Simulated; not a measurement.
# NaCrS2, a composed functional: a self-consistent calculation at fixed positions

Program: an electronic-structure code (development build), plane waves with its own PAW datasets. The cell matches entry 9012109 of the Crystallography Open Database, at 0.967 times its volume per atom.

## Input

Lengths are in Å, energies in eV and positions fractional. Keys for the starting density, mixing and convergence are left out.

```yaml
crystal:
  lattice:
    - [1.75756721, 1.01473497, 6.42555377]
    - [-1.75756721, 1.01473497, 6.42555377]
    - [0.0, -2.02946005, 6.42555377]
  atoms:
    - { symbol: Na, position: [0.5, 0.5, 0.5] }
    - { symbol: Cr, position: [0.0, 0.0, 0.0], spin: 3.0 }
    - { symbol: S, position: [0.2662, 0.2662, 0.2662] }
    - { symbol: S, position: [0.7338, 0.7338, 0.7338] }
kpoints:
  mp_grid: { grid: [6, 6, 6], shift: [0, 0, 0] }
magnetization:
  spin_polarized: true
scf:
  occupations: { method: fermi_dirac }
hamiltonian:
  pseudopotentials: { kind: paw }
  xc: { exchange: pbesol, correlation: pbesol, exx: { coeff: 0.091 } }
basis:
  ecutwfc: 420
```

## Result

- Free energy: -6606.9335 eV per cell, -1651.7334 eV per atom (its zero depends on the PAW datasets)
- Energy extrapolated to zero smearing: -6606.9335 eV per cell
- Valence electrons: 35
- k-points at the start of the run: 32
- Spin: collinear
- Total spin moment of the cell: about 3.0 μB

Electrons near each atom are the smooth valence density's integral over a sphere (radii in Å: Na 1.40, Cr 1.40, S 1.32). The spheres may overlap, only waves up to 11 Å⁻¹ are summed, and the values aren't ionic charges. The spin moments are the program's own, from other spheres that don't overlap.

| Atom | Electrons | Spin moment, μB |
|---|---|---|
| Na 1 | 8.36 | 0.00 |
| Cr 2 | 13.43 | 2.76 |
| S 3 | 5.46 | -0.06 |
| S 4 | 5.46 | -0.06 |

Long-wave Fourier components of the smooth valence density, as its integral over the cell times exp(-iG·r), in electrons:

| h k l | d, Å | Re | Im |
|---|---|---|---|
| 1 1 1 | 6.426 | 7.44 | 0.00 |
| 2 2 2 | 3.213 | 11.7 | 0.00 |
| 0 0 1 | 3.007 | 2.15 | 0.00 |
| 0 1 0 | 3.007 | 2.15 | 0.00 |
| 1 0 0 | 3.007 | 2.15 | 0.00 |
| 1 1 0 | 2.903 | 10.8 | 0.00 |
| 0 1 1 | 2.903 | 10.8 | 0.00 |
| 1 0 1 | 2.903 | 10.8 | 0.00 |
| 1 1 2 | 2.574 | 18.1 | 0.00 |
| 1 2 1 | 2.574 | 18.1 | 0.00 |
| 2 1 1 | 2.574 | 18.1 | 0.00 |
| 1 2 2 | 2.389 | 0.35 | 0.00 |
| 2 2 1 | 2.389 | 0.35 | 0.00 |
| 2 1 2 | 2.389 | 0.35 | 0.00 |

This state isn't known to be the ground state.
